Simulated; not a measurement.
# SnLiPd, r2SCAN0: a self-consistent calculation at fixed positions

Program: an electronic-structure code (development build), plane waves with its own PAW datasets. The cell is a known structure type with other elements put in, then strained and with its atoms displaced. It was generated, and needn't be a real material.

## Input

Lengths are in Å, energies in eV and positions fractional. Keys for the starting density, mixing and convergence are left out.

```yaml
crystal:
  lattice:
    - [-0.028714, 3.025794, 3.046283]
    - [3.047521, 0.005198, 3.012372]
    - [3.085983, 3.030344, -0.033264]
  atoms:
    - { symbol: Sn, position: [0.497178, 0.509675, 0.475019] }
    - { symbol: Li, position: [0.006026, 1.6e-05, 0.986228] }
    - { symbol: Pd, position: [0.233891, 0.245251, 0.267153] }
kpoints:
  mp_grid: { grid: [3, 3, 3], shift: [0, 0, 0] }
magnetization:
  spin_polarized: false
scf:
  occupations: { method: fermi_dirac, width: 0.1194 }
hamiltonian:
  pseudopotentials: { kind: paw }
  xc: r2scan0
basis:
  ecutwfc: 500
```

## Result

The hybrid ran on the mesh above. Its free energy and density were then corrected to a 5×5×5 mesh, by adding the change that an r2SCAN run showed between the two meshes.

- Free energy: -13229.6136 eV per cell, -4409.8712 eV per atom (its zero depends on the PAW datasets)
- Valence electrons: 35
- k-points at the start of the run: 14
- Spin: not polarised

Electrons near each atom are the smooth valence density's integral over a sphere (radii in Å: Sn 1.40, Li 1.40, Pd 1.40). The spheres may overlap, only waves up to 11 Å⁻¹ are summed, and the values aren't ionic charges.

| Atom | Electrons |
|---|---|
| Sn 1 | 12.32 |
| Li 2 | 2.85 |
| Pd 3 | 17.56 |

Long-wave Fourier components of the smooth valence density, as its integral over the cell times exp(-iG·r), in electrons:

| h k l | d, Å | Re | Im |
|---|---|---|---|
| 0 0 1 | 3.551 | -8.56 | -14.3 |
| 1 0 0 | 3.544 | -5.88 | -13.3 |
| 1 1 1 | 3.501 | -7.39 | 12.1 |
| 0 1 0 | 3.493 | -6.72 | -12.4 |
| 0 1 1 | 3.080 | -1.78 | 1.90 |
| 1 1 0 | 3.045 | -1.69 | -1.98 |
| 1 0 1 | 3.026 | -1.90 | 1.60 |
| 1 0 -1 | 2.190 | 15.6 | 0.73 |
| 1 1 2 | 2.162 | 15.3 | 1.06 |
| 1 -1 0 | 2.155 | 15.5 | 0.98 |
| 2 1 1 | 2.147 | 15.3 | 1.79 |
| 0 1 -1 | 2.146 | 15.2 | -0.25 |
| 1 2 1 | 2.142 | 15.4 | 0.81 |
| 0 1 2 | 1.865 | -1.96 | 5.51 |

This state isn't known to be the ground state.
